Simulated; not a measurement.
# Cs2Y2Cd2Se6, PBE: a self-consistent calculation at fixed positions

Program: an electronic-structure code (development build), plane waves with its own PAW datasets. The cell matches entry 4313788 of the Crystallography Open Database, at 1.042 times its volume per atom.

## Input

Lengths are in Å, energies in eV and positions fractional. Keys for the starting density, mixing and convergence are left out.

```yaml
crystal:
  lattice:
    - [4.297082, 0.0, 0.0]
    - [2.148541, -8.018631, 0.0]
    - [0.0, 0.0, -11.216554]
  atoms:
    - { symbol: Cs, position: [0.74239, 0.51522, 0.75] }
    - { symbol: Cs, position: [0.25761, 0.48478, 0.25] }
    - { symbol: "Y", position: [0.0, 0.0, 0.0] }
    - { symbol: "Y", position: [0.0, 0.0, 0.5] }
    - { symbol: Cd, position: [0.45766, 0.08468, 0.75] }
    - { symbol: Cd, position: [0.54234, 0.91532, 0.25] }
    - { symbol: Se, position: [0.37962, 0.24076, 0.95493] }
    - { symbol: Se, position: [0.62038, 0.75924, 0.45493] }
    - { symbol: Se, position: [0.62038, 0.75924, 0.04507] }
    - { symbol: Se, position: [0.37962, 0.24076, 0.54507] }
    - { symbol: Se, position: [0.05921, 0.88158, 0.75] }
    - { symbol: Se, position: [0.94079, 0.11842, 0.25] }
kpoints:
  mp_grid: { grid: [4, 3, 2], shift: [0.0, 0.5, 0.0] }
magnetization:
  spin_polarized: false
scf:
  occupations: { method: fermi_dirac }
  lower_state_search: "off"
hamiltonian:
  pseudopotentials: { kind: paw }
  xc: pbe
basis:
  ecutwfc: 420
```

## Result

- Free energy: -68378.8150 eV per cell, -5698.2346 eV per atom (its zero depends on the PAW datasets)
- Energy extrapolated to zero smearing: -68378.8150 eV per cell
- Valence electrons: 176
- k-points at the start of the run: 14
- Spin: not polarised

Electrons near each atom are the smooth valence density's integral over a sphere (radii in Å: Cs 1.40, Y 1.40, Cd 1.40, Se 1.40). The spheres may overlap, only waves up to 11 Å⁻¹ are summed, and the values aren't ionic charges.

| Atom | Electrons |
|---|---|
| Cs 1 | 6.70 |
| Cs 2 | 6.70 |
| Y 3 | 8.71 |
| Y 4 | 8.71 |
| Cd 5 | 18.81 |
| Cd 6 | 18.81 |
| Se 7 | 15.05 |
| Se 8 | 15.05 |
| Se 9 | 15.05 |
| Se 10 | 15.05 |
| Se 11 | 15.09 |
| Se 12 | 15.09 |

Long-wave Fourier components of the smooth valence density, as its integral over the cell times exp(-iG·r), in electrons:

| h k l | d, Å | Re | Im |
|---|---|---|---|
| 0 1 0 | 8.019 | 62.2 | 0.00 |
| 0 1 1 | 6.523 | 13.6 | 0.00 |
| 0 1 -1 | 6.523 | -13.6 | 0.00 |
| 0 0 2 | 5.608 | -11.0 | 0.00 |
| 0 1 2 | 4.596 | -19.9 | 0.00 |
| 0 1 -2 | 4.596 | -19.9 | 0.00 |
| 1 0 0 | 4.151 | -30.9 | 0.00 |
| 1 1 0 | 4.151 | -30.9 | 0.00 |
| 0 2 0 | 4.009 | -10.7 | 0.00 |
| 1 0 1 | 3.893 | 18.0 | 0.00 |
| 1 0 -1 | 3.893 | -18.0 | 0.00 |
| 1 1 1 | 3.893 | -18.0 | 0.00 |
| 1 1 -1 | 3.893 | 18.0 | 0.00 |
| 0 2 1 | 3.775 | 5.15 | 0.00 |

This state isn't known to be the ground state.
